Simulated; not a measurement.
# Y2Ge2Al2, r2SCAN: a self-consistent calculation at fixed positions

Program: an electronic-structure code (development build), plane waves with its own PAW datasets. The cell is a known structure type with other elements put in, at an estimated volume, with no exact symmetry. It was generated, and needn't be a real material.

## Input

Lengths are in Å, energies in eV and positions fractional. Keys for the starting density, mixing and convergence are left out.

```yaml
crystal:
  lattice:
    - [4.13341622, -0.067068, -0.08357982]
    - [2.15314248, -5.426394, -0.01457644]
    - [0.11895318, 0.03005336, -5.90833121]
  atoms:
    - { symbol: "Y", position: [0.272712, 0.397235, 0.779279] }
    - { symbol: "Y", position: [0.691177, 0.618883, 0.247962] }
    - { symbol: Ge, position: [0.574441, 0.81094, 0.747601] }
    - { symbol: Ge, position: [0.367139, 0.192912, 0.261256] }
    - { symbol: Al, position: [0.987357, 0.013855, 0.009447] }
    - { symbol: Al, position: [0.038047, 0.972037, 0.499613] }
kpoints:
  mp_grid: { grid: [5, 4, 3], shift: [0.5, 0.0, 0.0] }
magnetization:
  spin_polarized: false
scf:
  occupations: { method: methfessel_paxton, width: 0.0337 }
  lower_state_search: "off"
hamiltonian:
  pseudopotentials: { kind: paw }
  xc: r2scan
basis:
  ecutwfc: 500
```

## Result

- Free energy: -17409.8568 eV per cell, -2901.6428 eV per atom (its zero depends on the PAW datasets)
- Energy extrapolated to zero smearing: -17409.8568 eV per cell
- Valence electrons: 56
- k-points at the start of the run: 31
- Spin: not polarised

Electrons near each atom are the smooth valence density's integral over a sphere (radii in Å: Y 1.40, Ge 1.40, Al 1.40). The spheres may overlap, only waves up to 11 Å⁻¹ are summed, and the values aren't ionic charges.

| Atom | Electrons |
|---|---|
| Y 1 | 8.80 |
| Y 2 | 8.83 |
| Ge 3 | 13.11 |
| Ge 4 | 13.10 |
| Al 5 | 2.00 |
| Al 6 | 2.03 |

Long-wave Fourier components of the smooth valence density, as its integral over the cell times exp(-iG·r), in electrons:

| h k l | d, Å | Re | Im |
|---|---|---|---|
| 0 0 1 | 5.904 | 0.64 | -0.26 |
| 0 1 0 | 5.391 | -0.30 | 0.71 |
| 0 1 -1 | 4.003 | 10.6 | -0.27 |
| 0 1 1 | 3.959 | -13.4 | -0.60 |
| 1 1 0 | 3.899 | -22.1 | -3.70 |
| 1 0 0 | 3.815 | -18.4 | -3.76 |
| 1 1 1 | 3.306 | 0.52 | 1.89 |
| 1 0 1 | 3.267 | -0.89 | -1.33 |
| 1 1 -1 | 3.203 | -0.18 | -0.45 |
| 1 0 -1 | 3.145 | 2.03 | 0.81 |
| 0 0 2 | 2.952 | -28.2 | 2.74 |
| 1 2 0 | 2.756 | 12.3 | 0.63 |
| 0 2 0 | 2.695 | -11.5 | 0.21 |
| 1 -1 0 | 2.668 | 12.5 | 2.10 |

This state isn't known to be the ground state.
